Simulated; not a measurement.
# AlP, PBE: a self-consistent calculation at fixed positions

Program: an electronic-structure code (development build), plane waves with its own PAW datasets. The cell matches entry 1011301 of the Crystallography Open Database, at 1.047 times its volume per atom.

## Input

Lengths are in Å, energies in eV and positions fractional. Keys for the starting density, mixing and convergence are left out.

```yaml
crystal:
  lattice:
    - [0.0, 2.751661, 2.751661]
    - [2.751661, 0.0, 2.751661]
    - [2.751661, 2.751661, 0.0]
  atoms:
    - { symbol: Al, position: [0.0, 0.0, 0.0] }
    - { symbol: P, position: [0.25, 0.25, 0.25] }
kpoints:
  mp_grid: { grid: [6, 6, 6], shift: [0.0, 0.0, 0.0] }
magnetization:
  spin_polarized: false
scf:
  occupations: { method: fermi_dirac }
  lower_state_search: "off"
hamiltonian:
  pseudopotentials: { kind: paw }
  xc: pbe
basis:
  ecutwfc: 420
```

## Result

- Free energy: -1294.4358 eV per cell, -647.2179 eV per atom (its zero depends on the PAW datasets)
- Energy extrapolated to zero smearing: -1294.4358 eV per cell
- Valence electrons: 8
- k-points at the start of the run: 16
- Spin: not polarised

Electrons near each atom are the smooth valence density's integral over a sphere (radii in Å: Al 1.40, P 1.39). The spheres may overlap, only waves up to 11 Å⁻¹ are summed, and the values aren't ionic charges.

| Atom | Electrons |
|---|---|
| Al 1 | 2.28 |
| P 2 | 4.74 |

Long-wave Fourier components of the smooth valence density, as its integral over the cell times exp(-iG·r), in electrons:

| h k l | d, Å | Re | Im |
|---|---|---|---|
| 0 0 1 | 3.177 | 0.61 | -2.11 |
| 0 1 0 | 3.177 | 0.61 | -2.11 |
| 1 0 0 | 3.177 | 0.61 | -2.11 |
| 1 1 1 | 3.177 | 0.61 | 2.11 |
| 0 1 1 | 2.752 | -1.16 | 0.00 |
| 1 0 1 | 2.752 | -1.16 | 0.00 |
| 1 1 0 | 2.752 | -1.16 | 0.00 |
| 0 1 -1 | 1.946 | 0.10 | 0.00 |
| 1 0 -1 | 1.946 | 0.10 | 0.00 |
| 1 1 2 | 1.946 | 0.10 | 0.00 |
| 1 2 1 | 1.946 | 0.10 | 0.00 |
| 1 -1 0 | 1.946 | 0.10 | 0.00 |
| 2 1 1 | 1.946 | 0.10 | 0.00 |
| 0 1 2 | 1.659 | -0.20 | -0.16 |

This state isn't known to be the ground state.
